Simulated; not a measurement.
# Na2Au4, a composed functional: a self-consistent calculation at fixed positions

Program: an electronic-structure code (development build), plane waves with its own PAW datasets. The cell matches entry 1510443 of the Crystallography Open Database, at 1.006 times its volume per atom.

## Input

Lengths are in Å, energies in eV and positions fractional. Keys for the starting density, mixing and convergence are left out.

```yaml
crystal:
  lattice:
    - [0.0, 3.932456, 3.932456]
    - [3.932456, 0.0, 3.932456]
    - [3.932456, 3.932456, 0.0]
  atoms:
    - { symbol: Na, position: [0.0, 0.0, 0.0] }
    - { symbol: Na, position: [0.25, 0.25, 0.25] }
    - { symbol: Au, position: [0.625, 0.625, 0.625] }
    - { symbol: Au, position: [0.125, 0.625, 0.625] }
    - { symbol: Au, position: [0.625, 0.625, 0.125] }
    - { symbol: Au, position: [0.625, 0.125, 0.625] }
kpoints:
  mp_grid: { grid: [4, 4, 4], shift: [0.0, 0.0, 0.0] }
magnetization:
  spin_polarized: false
scf:
  occupations: { method: fermi_dirac }
  lower_state_search: "off"
hamiltonian:
  pseudopotentials: { kind: paw }
  xc: { exchange: rpw86, correlation: pbe }
basis:
  ecutwfc: 420
```

## Result

- Free energy: -55909.0300 eV per cell, -9318.1717 eV per atom (its zero depends on the PAW datasets)
- Energy extrapolated to zero smearing: -55908.9787 eV per cell
- Valence electrons: 94
- k-points at the start of the run: 8
- Spin: not polarised

Electrons near each atom are the smooth valence density's integral over a sphere (radii in Å: Na 1.40, Au 1.40). The spheres may overlap, only waves up to 11 Å⁻¹ are summed, and the values aren't ionic charges.

| Atom | Electrons |
|---|---|
| Na 1 | 8.29 |
| Na 2 | 8.29 |
| Au 3 | 17.89 |
| Au 4 | 17.89 |
| Au 5 | 17.89 |
| Au 6 | 17.89 |

Long-wave Fourier components of the smooth valence density, as its integral over the cell times exp(-iG·r), in electrons:

| h k l | d, Å | Re | Im |
|---|---|---|---|
| 0 0 1 | 4.541 | -13.9 | 13.9 |
| 0 1 0 | 4.541 | -13.9 | 13.9 |
| 1 0 0 | 4.541 | -13.9 | 13.9 |
| 1 1 1 | 4.541 | -13.9 | -13.9 |
| 1 2 1 | 2.781 | 12.8 | 0.00 |
| 2 1 1 | 2.781 | 12.8 | 0.00 |
| 0 1 -1 | 2.781 | 12.8 | 0.00 |
| 1 0 -1 | 2.781 | 12.8 | 0.00 |
| 1 1 2 | 2.781 | 12.8 | 0.00 |
| 1 -1 0 | 2.781 | 12.8 | 0.00 |
| 0 1 2 | 2.371 | 18.8 | 18.8 |
| 0 2 1 | 2.371 | 18.8 | 18.8 |
| 1 0 2 | 2.371 | 18.8 | 18.8 |
| 1 2 2 | 2.371 | 18.8 | -18.8 |

This state isn't known to be the ground state.
